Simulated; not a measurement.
# Mn2Br6Rb2, a composed functional: a self-consistent calculation at fixed positions

Program: an electronic-structure code (development build), plane waves with its own PAW datasets. The cell is a known structure type with other elements put in, at an estimated volume. It was generated, and needn't be a real material.

## Input

Lengths are in Å, energies in eV and positions fractional. Keys for the starting density, mixing and convergence are left out.

```yaml
crystal:
  lattice:
    - [3.731341, 6.462871, 0.0]
    - [-3.731341, 6.462871, 0.0]
    - [0.0, 0.0, 6.386089]
  atoms:
    - { symbol: Mn, position: [0.0, 0.0, 0.0] }
    - { symbol: Mn, position: [0.0, 0.0, 0.5] }
    - { symbol: Br, position: [0.153, 0.153, 0.25] }
    - { symbol: Br, position: [0.847, 0.306, 0.75] }
    - { symbol: Br, position: [0.694, 0.153, 0.25] }
    - { symbol: Br, position: [0.847, 0.847, 0.75] }
    - { symbol: Br, position: [0.153, 0.694, 0.25] }
    - { symbol: Br, position: [0.306, 0.847, 0.75] }
    - { symbol: Rb, position: [0.3333, 0.3334, 0.75] }
    - { symbol: Rb, position: [0.6666, 0.6667, 0.25] }
kpoints:
  mp_grid: { grid: [3, 3, 3], shift: [0.0, 0.0, 0.5] }
magnetization:
  spin_polarized: false
scf:
  occupations: { method: fermi_dirac }
  lower_state_search: "off"
hamiltonian:
  pseudopotentials: { kind: paw }
  xc: { exchange: r2scan, correlation: pbesol }
basis:
  ecutwfc: 500
```

## Result

- Free energy: -31189.7653 eV per cell, -3118.9765 eV per atom (its zero depends on the PAW datasets)
- Energy extrapolated to zero smearing: -31189.6222 eV per cell
- Valence electrons: 90
- k-points at the start of the run: 8
- Spin: not polarised

Electrons near each atom are the smooth valence density's integral over a sphere (radii in Å: Mn 1.40, Br 1.40, Rb 1.40). The spheres may overlap, only waves up to 11 Å⁻¹ are summed, and the values aren't ionic charges.

| Atom | Electrons |
|---|---|
| Mn 1 | 14.30 |
| Mn 2 | 14.30 |
| Br 3 | 6.18 |
| Br 4 | 6.18 |
| Br 5 | 6.18 |
| Br 6 | 6.18 |
| Br 7 | 6.18 |
| Br 8 | 6.18 |
| Rb 9 | 7.43 |
| Rb 10 | 7.43 |

Long-wave Fourier components of the smooth valence density, as its integral over the cell times exp(-iG·r), in electrons:

| h k l | d, Å | Re | Im |
|---|---|---|---|
| 0 1 0 | 6.463 | 29.4 | 0.00 |
| 1 0 0 | 6.463 | 29.4 | 0.00 |
| 1 1 0 | 6.463 | 29.4 | 0.00 |
| 0 1 1 | 4.543 | 3.74 | 0.00 |
| 0 1 -1 | 4.543 | -3.74 | 0.00 |
| 1 0 1 | 4.543 | 3.74 | 0.00 |
| 1 0 -1 | 4.543 | -3.74 | 0.00 |
| 1 1 1 | 4.543 | -3.75 | 0.00 |
| 1 1 -1 | 4.543 | 3.75 | 0.00 |
| 1 -1 0 | 3.731 | 26.0 | 0.01 |
| 1 2 0 | 3.731 | 26.0 | 0.00 |
| 2 1 0 | 3.731 | 26.0 | 0.00 |
| 0 2 0 | 3.231 | 7.56 | 0.00 |
| 2 0 0 | 3.231 | 7.56 | 0.00 |

This state isn't known to be the ground state.
